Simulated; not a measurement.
# Pr2S8Ge2K2, PBEsol: a self-consistent calculation at fixed positions

Program: an electronic-structure code (development build), plane waves with its own PAW datasets. The cell is a known structure type with other elements put in, at an estimated volume. It was generated, and needn't be a real material.

## Input

Lengths are in Å, energies in eV and positions fractional. Keys for the starting density, mixing and convergence are left out.

```yaml
crystal:
  lattice:
    - [6.637623, 0.0, 0.0]
    - [0.0, 6.815035, 0.0]
    - [-2.722398, 0.0, 8.301219]
  atoms:
    - { symbol: Pr, position: [0.2317, 0.9997, 0.55344] }
    - { symbol: Pr, position: [0.7683, 0.4997, 0.44656] }
    - { symbol: S, position: [0.0097, 0.2588, 0.28353] }
    - { symbol: S, position: [0.9903, 0.7588, 0.71647] }
    - { symbol: S, position: [0.0327, 0.275, 0.73059] }
    - { symbol: S, position: [0.9673, 0.775, 0.26941] }
    - { symbol: S, position: [0.4148, 0.5346, 0.15133] }
    - { symbol: S, position: [0.5852, 0.0346, 0.84867] }
    - { symbol: S, position: [0.5771, 0.0852, 0.42233] }
    - { symbol: S, position: [0.4229, 0.5852, 0.57767] }
    - { symbol: Ge, position: [0.2168, 0.532, 0.3182] }
    - { symbol: Ge, position: [0.7832, 0.032, 0.6818] }
    - { symbol: K, position: [0.2576, 0.0114, 0.0624] }
    - { symbol: K, position: [0.7424, 0.5114, 0.9376] }
kpoints:
  mp_grid: { grid: [3, 3, 2], shift: [0.5, 0.5, 0.0] }
magnetization:
  spin_polarized: false
scf:
  occupations: { method: fermi_dirac }
  lower_state_search: "off"
hamiltonian:
  pseudopotentials: { kind: paw }
  xc: pbesol
basis:
  ecutwfc: 420
```

## Result

- Free energy: -32317.3927 eV per cell, -2308.3852 eV per atom (its zero depends on the PAW datasets)
- Energy extrapolated to zero smearing: -32316.8454 eV per cell
- Valence electrons: 120
- k-points at the start of the run: 8
- Spin: not polarised

Electrons near each atom are the smooth valence density's integral over a sphere (radii in Å: Pr 1.40, S 1.32, Ge 1.40, K 1.40). The spheres may overlap, only waves up to 11 Å⁻¹ are summed, and the values aren't ionic charges.

| Atom | Electrons |
|---|---|
| Pr 1 | 10.32 |
| Pr 2 | 10.32 |
| S 3 | 5.30 |
| S 4 | 5.30 |
| S 5 | 5.29 |
| S 6 | 5.29 |
| S 7 | 5.28 |
| S 8 | 5.28 |
| S 9 | 5.29 |
| S 10 | 5.29 |
| Ge 11 | 13.25 |
| Ge 12 | 13.25 |
| K 13 | 7.81 |
| K 14 | 7.81 |

Long-wave Fourier components of the smooth valence density, as its integral over the cell times exp(-iG·r), in electrons:

| h k l | d, Å | Re | Im |
|---|---|---|---|
| 0 0 1 | 8.301 | -24.1 | 0.00 |
| 1 0 0 | 6.307 | 9.13 | 0.00 |
| 1 0 -1 | 6.003 | 16.3 | 0.00 |
| 0 1 1 | 5.267 | 3.42 | 25.0 |
| 0 1 -1 | 5.267 | -3.42 | -25.0 |
| 1 1 0 | 4.629 | 4.33 | -0.40 |
| 1 -1 0 | 4.629 | -4.33 | -0.40 |
| 1 1 -1 | 4.505 | -4.92 | -7.35 |
| 1 -1 -1 | 4.505 | 4.92 | -7.35 |
| 1 0 1 | 4.404 | -24.9 | 0.00 |
| 0 0 2 | 4.151 | -6.18 | 0.00 |
| 1 0 -2 | 4.104 | -8.96 | 0.00 |
| 1 1 1 | 3.699 | -2.22 | -4.66 |
| 1 -1 1 | 3.699 | 2.22 | -4.66 |

This state isn't known to be the ground state.
